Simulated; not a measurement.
# Ca3Li3Rb3, PBE: a self-consistent calculation at fixed positions

Program: an electronic-structure code (development build), plane waves with its own PAW datasets. The cell is a known structure type with other elements put in, at an estimated volume. It was generated, and needn't be a real material.

## Input

Lengths are in Å, energies in eV and positions fractional. Keys for the starting density, mixing and convergence are left out.

```yaml
crystal:
  lattice:
    - [2.645104, 4.581452, 0.0]
    - [-2.645104, 4.581452, 0.0]
    - [0.0, 0.0, 11.785808]
  atoms:
    - { symbol: Ca, position: [0.0, 0.0, 0.3342] }
    - { symbol: Ca, position: [0.0, 0.0, 0.6658] }
    - { symbol: Ca, position: [0.0, 0.0, 0.0] }
    - { symbol: Li, position: [0.6667, 0.6666, 0.208] }
    - { symbol: Li, position: [0.6666, 0.6667, 0.792] }
    - { symbol: Li, position: [0.3333, 0.3334, 0.5] }
    - { symbol: Rb, position: [0.3333, 0.3334, 0.1533] }
    - { symbol: Rb, position: [0.3334, 0.3333, 0.8467] }
    - { symbol: Rb, position: [0.6667, 0.6666, 0.5] }
kpoints:
  mp_grid: { grid: [4, 4, 2], shift: [0.0, 0.0, 0.0] }
magnetization:
  spin_polarized: false
scf:
  occupations: { method: fermi_dirac, width: 0.0486 }
  lower_state_search: "off"
hamiltonian:
  pseudopotentials: { kind: paw }
  xc: pbe
basis:
  ecutwfc: 420
```

## Result

- Free energy: -15861.4253 eV per cell, -1762.3806 eV per atom (its zero depends on the PAW datasets)
- Energy extrapolated to zero smearing: -15861.3786 eV per cell
- Valence electrons: 66
- k-points at the start of the run: 20
- Spin: not polarised

Electrons near each atom are the smooth valence density's integral over a sphere (radii in Å: Ca 1.40, Li 1.40, Rb 1.40). The spheres may overlap, only waves up to 11 Å⁻¹ are summed, and the values aren't ionic charges.

| Atom | Electrons |
|---|---|
| Ca 1 | 8.40 |
| Ca 2 | 8.40 |
| Ca 3 | 8.39 |
| Li 4 | 2.54 |
| Li 5 | 2.54 |
| Li 6 | 2.53 |
| Rb 7 | 7.53 |
| Rb 8 | 7.53 |
| Rb 9 | 7.54 |

Long-wave Fourier components of the smooth valence density, as its integral over the cell times exp(-iG·r), in electrons:

| h k l | d, Å | Re | Im |
|---|---|---|---|
| 0 0 1 | 11.786 | -0.29 | 0.00 |
| 0 0 2 | 5.893 | 0.35 | 0.00 |
| 0 1 0 | 4.582 | 9.39 | -3.22 |
| 1 0 0 | 4.582 | 9.40 | -3.22 |
| 1 1 0 | 4.582 | 9.40 | 3.22 |
| 0 1 1 | 4.270 | 0.07 | -7.74 |
| 0 1 -1 | 4.270 | 0.07 | -7.74 |
| 1 0 1 | 4.270 | 0.07 | -7.74 |
| 1 0 -1 | 4.270 | 0.07 | -7.74 |
| 1 1 1 | 4.270 | 0.07 | 7.74 |
| 1 1 -1 | 4.270 | 0.07 | 7.74 |
| 0 0 3 | 3.929 | -1.02 | 0.00 |
| 0 1 2 | 3.617 | 0.04 | 2.77 |
| 0 1 -2 | 3.617 | 0.04 | 2.77 |

This state isn't known to be the ground state.
